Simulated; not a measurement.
# Si4Nb4Co4, r2SCAN: a self-consistent calculation at fixed positions

Program: an electronic-structure code (development build), plane waves with its own PAW datasets. The cell is a known structure type with other elements put in, at an estimated volume. It was generated, and needn't be a real material.

## Input

Lengths are in Å, energies in eV and positions fractional. Keys for the starting density, mixing and convergence are left out.

```yaml
crystal:
  lattice:
    - [6.214088, 0.0, 0.0]
    - [0.0, 3.503034, 0.0]
    - [0.0, 0.0, 7.164465]
  atoms:
    - { symbol: Si, position: [0.77, 0.25, 0.59] }
    - { symbol: Si, position: [0.73, 0.75, 0.09] }
    - { symbol: Si, position: [0.27, 0.25, 0.91] }
    - { symbol: Si, position: [0.23, 0.75, 0.41] }
    - { symbol: Nb, position: [0.022, 0.25, 0.174] }
    - { symbol: Nb, position: [0.478, 0.75, 0.674] }
    - { symbol: Nb, position: [0.522, 0.25, 0.326] }
    - { symbol: Nb, position: [0.978, 0.75, 0.826] }
    - { symbol: Co, position: [0.148, 0.25, 0.566] }
    - { symbol: Co, position: [0.352, 0.75, 0.066] }
    - { symbol: Co, position: [0.648, 0.25, 0.934] }
    - { symbol: Co, position: [0.852, 0.75, 0.434] }
kpoints:
  mp_grid: { grid: [3, 5, 3], shift: [0.5, 0.0, 0.5] }
magnetization:
  spin_polarized: false
scf:
  occupations: { method: fermi_dirac }
  lower_state_search: "off"
hamiltonian:
  pseudopotentials: { kind: paw }
  xc: r2scan
basis:
  ecutwfc: 500
```

## Result

- Free energy: -41343.7934 eV per cell, -3445.3161 eV per atom (its zero depends on the PAW datasets)
- Energy extrapolated to zero smearing: -41343.7147 eV per cell
- Valence electrons: 136
- k-points at the start of the run: 12
- Spin: not polarised

Electrons near each atom are the smooth valence density's integral over a sphere (radii in Å: Si 1.40, Nb 1.40, Co 1.39). The spheres may overlap, only waves up to 11 Å⁻¹ are summed, and the values aren't ionic charges.

| Atom | Electrons |
|---|---|
| Si 1 | 4.37 |
| Si 2 | 4.37 |
| Si 3 | 4.37 |
| Si 4 | 4.37 |
| Nb 5 | 11.43 |
| Nb 6 | 11.43 |
| Nb 7 | 11.43 |
| Nb 8 | 11.43 |
| Co 9 | 17.42 |
| Co 10 | 17.42 |
| Co 11 | 17.42 |
| Co 12 | 17.42 |

Long-wave Fourier components of the smooth valence density, as its integral over the cell times exp(-iG·r), in electrons:

| h k l | d, Å | Re | Im |
|---|---|---|---|
| 1 0 1 | 4.694 | -15.9 | 0.00 |
| 1 0 -1 | 4.694 | -15.9 | 0.00 |
| 0 0 2 | 3.582 | 21.5 | 0.00 |
| 0 1 1 | 3.147 | -1.71 | 0.00 |
| 0 1 -1 | 3.147 | 1.71 | 0.00 |
| 2 0 0 | 3.107 | 7.56 | 0.00 |
| 1 0 2 | 3.103 | -29.3 | 0.00 |
| 1 0 -2 | 3.103 | 29.3 | 0.00 |
| 2 0 1 | 2.850 | 12.4 | 0.00 |
| 2 0 -1 | 2.850 | -12.4 | 0.00 |
| 1 1 1 | 2.808 | 31.2 | 0.00 |
| 1 1 -1 | 2.808 | 31.2 | 0.00 |
| 1 -1 1 | 2.808 | -31.2 | 0.00 |
| 1 -1 -1 | 2.808 | -31.2 | 0.00 |

This state isn't known to be the ground state.
